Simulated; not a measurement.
# Pd10B4, PBE: a self-consistent calculation at fixed positions

Program: an electronic-structure code (development build), plane waves with its own PAW datasets. The cell is strained, with displaced atoms. It was generated, and needn't be a real material.

## Input

Lengths are in Å, energies in eV and positions fractional. Keys for the starting density, mixing and convergence are left out.

```yaml
crystal:
  lattice:
    - [-0.135312, 4.699369, -0.003097]
    - [6.258601, -2.524315, 0.08953]
    - [0.575842, -0.014955, -5.366169]
  atoms:
    - { symbol: Pd, position: [0.80921, 0.422172, 0.743288] }
    - { symbol: Pd, position: [0.375368, 0.552891, 0.828829] }
    - { symbol: Pd, position: [0.19694, 0.550284, 0.308484] }
    - { symbol: Pd, position: [0.646689, 0.432525, 0.159975] }
    - { symbol: Pd, position: [0.181947, 0.215675, 0.591422] }
    - { symbol: Pd, position: [0.018285, 0.79886, 0.865032] }
    - { symbol: Pd, position: [0.87935, 0.872044, 0.407164] }
    - { symbol: Pd, position: [0.007698, 0.148113, 0.076484] }
    - { symbol: B, position: [0.422348, 0.275959, 0.916748] }
    - { symbol: B, position: [0.143145, 0.771158, 0.573586] }
    - { symbol: B, position: [0.602743, 0.808499, 0.121213] }
    - { symbol: B, position: [0.762256, 0.198768, 0.429665] }
    - { symbol: Pd, position: [0.541207, 0.94729, 0.737157] }
    - { symbol: Pd, position: [0.419096, 0.969323, 0.271482] }
kpoints:
  mp_grid: { grid: [4, 3, 4], shift: [0.0, 0.5, 0.5] }
magnetization:
  spin_polarized: false
scf:
  occupations: { method: fermi_dirac, width: 0.0193 }
  lower_state_search: "off"
hamiltonian:
  pseudopotentials: { kind: paw }
  xc: pbe
basis:
  ecutwfc: 420
```

## Result

- Free energy: -70345.8825 eV per cell, -5024.7059 eV per atom (its zero depends on the PAW datasets)
- Energy extrapolated to zero smearing: -70345.8798 eV per cell
- Valence electrons: 192
- k-points at the start of the run: 24
- Spin: not polarised

Electrons near each atom are the smooth valence density's integral over a sphere (radii in Å: Pd 1.40, B 1.15). The spheres may overlap, only waves up to 11 Å⁻¹ are summed, and the values aren't ionic charges.

| Atom | Electrons |
|---|---|
| Pd 1 | 18.02 |
| Pd 2 | 18.01 |
| Pd 3 | 17.67 |
| Pd 4 | 18.01 |
| Pd 5 | 17.82 |
| Pd 6 | 18.15 |
| Pd 7 | 18.32 |
| Pd 8 | 17.90 |
| B 9 | 4.08 |
| B 10 | 4.25 |
| B 11 | 3.41 |
| B 12 | 3.09 |
| Pd 13 | 18.02 |
| Pd 14 | 18.24 |

Long-wave Fourier components of the smooth valence density, as its integral over the cell times exp(-iG·r), in electrons:

| h k l | d, Å | Re | Im |
|---|---|---|---|
| 0 1 0 | 6.157 | 2.24 | 2.64 |
| 0 0 1 | 5.374 | 3.70 | 5.70 |
| 1 -1 0 | 4.471 | 3.24 | 3.60 |
| 1 0 0 | 4.305 | 7.67 | -7.12 |
| 0 1 1 | 4.248 | -13.8 | -8.05 |
| 0 1 -1 | 3.875 | -9.71 | 4.78 |
| 1 -1 -1 | 3.495 | 0.13 | -5.12 |
| 1 0 1 | 3.414 | -5.12 | 6.20 |
| 1 -1 1 | 3.382 | 1.96 | -5.65 |
| 1 0 -1 | 3.308 | -1.41 | 6.10 |
| 1 -2 0 | 3.181 | -1.86 | 13.9 |
| 0 2 0 | 3.079 | 24.5 | 19.5 |
| 1 1 0 | 3.007 | 4.42 | -1.49 |
| 1 -2 -1 | 2.827 | -10.4 | 14.3 |

This state isn't known to be the ground state.
